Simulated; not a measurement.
# Pb2RhAgO6, a composed functional: a self-consistent calculation at fixed positions

Program: an electronic-structure code (development build), plane waves with its own PAW datasets. The cell is a known structure type with other elements put in, at an estimated volume. It was generated, and needn't be a real material.

## Input

Lengths are in Å, energies in eV and positions fractional. Keys for the starting density, mixing and convergence are left out.

```yaml
crystal:
  lattice:
    - [-2.800635, 2.800635, 3.959507]
    - [2.800635, -2.800635, 3.959507]
    - [2.800635, 2.800635, -3.959507]
  atoms:
    - { symbol: Pb, position: [0.25, 0.75, 0.5] }
    - { symbol: Pb, position: [0.75, 0.25, 0.5] }
    - { symbol: Rh, position: [0.0, 0.0, 0.0] }
    - { symbol: Ag, position: [0.5, 0.5, 0.0] }
    - { symbol: O, position: [0.26145, 0.26145, 0.5229] }
    - { symbol: O, position: [0.26145, 0.73855, 0.0] }
    - { symbol: O, position: [0.73855, 0.73855, 0.4771] }
    - { symbol: O, position: [0.73855, 0.26145, 0.0] }
    - { symbol: O, position: [0.2596, 0.2596, 0.0] }
    - { symbol: O, position: [0.7404, 0.7404, 0.0] }
kpoints:
  mp_grid: { grid: [4, 4, 5], shift: [0.0, 0.0, 0.0] }
magnetization:
  spin_polarized: false
scf:
  occupations: { method: fermi_dirac, width: 0.0259 }
  lower_state_search: "off"
hamiltonian:
  pseudopotentials: { kind: paw }
  xc: { exchange: slater, correlation: pbe }
basis:
  ecutwfc: 420
```

## Result

- Free energy: -39918.0282 eV per cell, -3991.8028 eV per atom (its zero depends on the PAW datasets)
- Energy extrapolated to zero smearing: -39918.0168 eV per cell
- Valence electrons: 100
- k-points at the start of the run: 27
- Spin: not polarised

Electrons near each atom are the smooth valence density's integral over a sphere (radii in Å: Pb 1.40, Rh 1.40, Ag 1.40, O 0.95). The spheres may overlap, only waves up to 11 Å⁻¹ are summed, and the values aren't ionic charges.

| Atom | Electrons |
|---|---|
| Pb 1 | 11.74 |
| Pb 2 | 11.74 |
| Rh 3 | 16.41 |
| Ag 4 | 19.73 |
| O 5 | 5.57 |
| O 6 | 5.57 |
| O 7 | 5.57 |
| O 8 | 5.57 |
| O 9 | 5.57 |
| O 10 | 5.57 |

Long-wave Fourier components of the smooth valence density, as its integral over the cell times exp(-iG·r), in electrons:

| h k l | d, Å | Re | Im |
|---|---|---|---|
| 0 1 0 | 4.573 | -4.09 | 0.00 |
| 0 1 -1 | 4.573 | -4.09 | 0.00 |
| 1 0 0 | 4.573 | -4.09 | 0.00 |
| 1 0 -1 | 4.573 | -4.09 | 0.00 |
| 1 -1 0 | 3.961 | 18.6 | 0.00 |
| 0 0 1 | 3.961 | 18.6 | 0.00 |
| 1 1 -1 | 3.959 | 18.6 | 0.00 |
| 1 -1 -1 | 2.801 | 27.1 | 0.00 |
| 1 -1 1 | 2.801 | 27.1 | 0.00 |
| 0 2 -1 | 2.800 | 27.1 | 0.00 |
| 1 1 0 | 2.800 | 27.1 | 0.00 |
| 1 1 -2 | 2.800 | 27.1 | 0.00 |
| 2 0 -1 | 2.800 | 27.1 | 0.00 |
| 2 -1 -1 | 2.388 | -1.18 | 0.00 |

This state isn't known to be the ground state.
